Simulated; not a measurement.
# Na2Sn4As4, a composed functional: a self-consistent calculation at fixed positions

Program: an electronic-structure code (development build), plane waves with its own PAW datasets. The cell is strained, with displaced atoms. It was generated, and needn't be a real material.

## Input

Lengths are in Å, energies in eV and positions fractional. Keys for the starting density, mixing and convergence are left out.

```yaml
crystal:
  lattice:
    - [5.974798, 3.452818, 0.001862]
    - [-1.987886, 3.446386, -0.001627]
    - [1.995603, 1.148935, 9.12551]
  atoms:
    - { symbol: Na, position: [0.024315, 0.006868, 0.955396] }
    - { symbol: Na, position: [0.462067, 0.477842, 0.027662] }
    - { symbol: Sn, position: [0.26736, 0.507677, 0.627011] }
    - { symbol: Sn, position: [0.825154, 0.955893, 0.640625] }
    - { symbol: Sn, position: [0.185975, 0.049804, 0.381549] }
    - { symbol: Sn, position: [0.683319, 0.470177, 0.357563] }
    - { symbol: As, position: [0.067347, 0.487848, 0.237071] }
    - { symbol: As, position: [0.626349, 0.959669, 0.216403] }
    - { symbol: As, position: [0.400037, 0.927787, 0.790865] }
    - { symbol: As, position: [0.904749, 0.425346, 0.791005] }
kpoints:
  mp_grid: { grid: [3, 5, 2], shift: [0.5, 0.5, 0.0] }
magnetization:
  spin_polarized: false
scf:
  occupations: { method: fermi_dirac }
  lower_state_search: "off"
hamiltonian:
  pseudopotentials: { kind: paw }
  xc:
    exchange: { pbe: { weight: 1.0, kappa: 1.081, mu: 0.1057 } }
    correlation: pbe
basis:
  ecutwfc: 420
```

## Result

- Free energy: -45837.3450 eV per cell, -4583.7345 eV per atom (its zero depends on the PAW datasets)
- Energy extrapolated to zero smearing: -45837.2829 eV per cell
- Valence electrons: 134
- k-points at the start of the run: 16
- Spin: not polarised

Electrons near each atom are the smooth valence density's integral over a sphere (radii in Å: Na 1.40, Sn 1.40, As 1.40). The spheres may overlap, only waves up to 11 Å⁻¹ are summed, and the values aren't ionic charges.

| Atom | Electrons |
|---|---|
| Na 1 | 8.39 |
| Na 2 | 8.25 |
| Sn 3 | 12.23 |
| Sn 4 | 12.26 |
| Sn 5 | 12.24 |
| Sn 6 | 12.38 |
| As 7 | 14.12 |
| As 8 | 14.15 |
| As 9 | 13.97 |
| As 10 | 14.22 |

Long-wave Fourier components of the smooth valence density, as the integral over the cell of the density times exp(-iG·r), in electrons:

| h k l | d, Å | Re | Im |
|---|---|---|---|
| 0 0 1 | 9.125 | -7.01 | 0.74 |
| 1 0 0 | 6.691 | 7.28 | -0.77 |
| 1 0 1 | 6.163 | 1.66 | 5.85 |
| 1 0 -1 | 4.858 | -8.79 | -3.32 |
| 0 0 2 | 4.562 | -35.3 | 6.52 |
| 1 0 2 | 4.290 | -1.62 | -4.98 |
| 0 1 0 | 3.979 | -0.87 | -1.16 |
| 0 1 -1 | 3.648 | 4.92 | -4.70 |
| 0 1 1 | 3.646 | -2.34 | 5.67 |
| 2 0 1 | 3.424 | -21.4 | 5.82 |
| 1 1 0 | 3.421 | -7.64 | -7.35 |
| 1 -1 0 | 3.418 | -8.11 | 11.4 |
| 1 0 -2 | 3.401 | -4.94 | -13.2 |
| 2 0 0 | 3.345 | 1.03 | -1.34 |

This state isn't known to be the ground state.
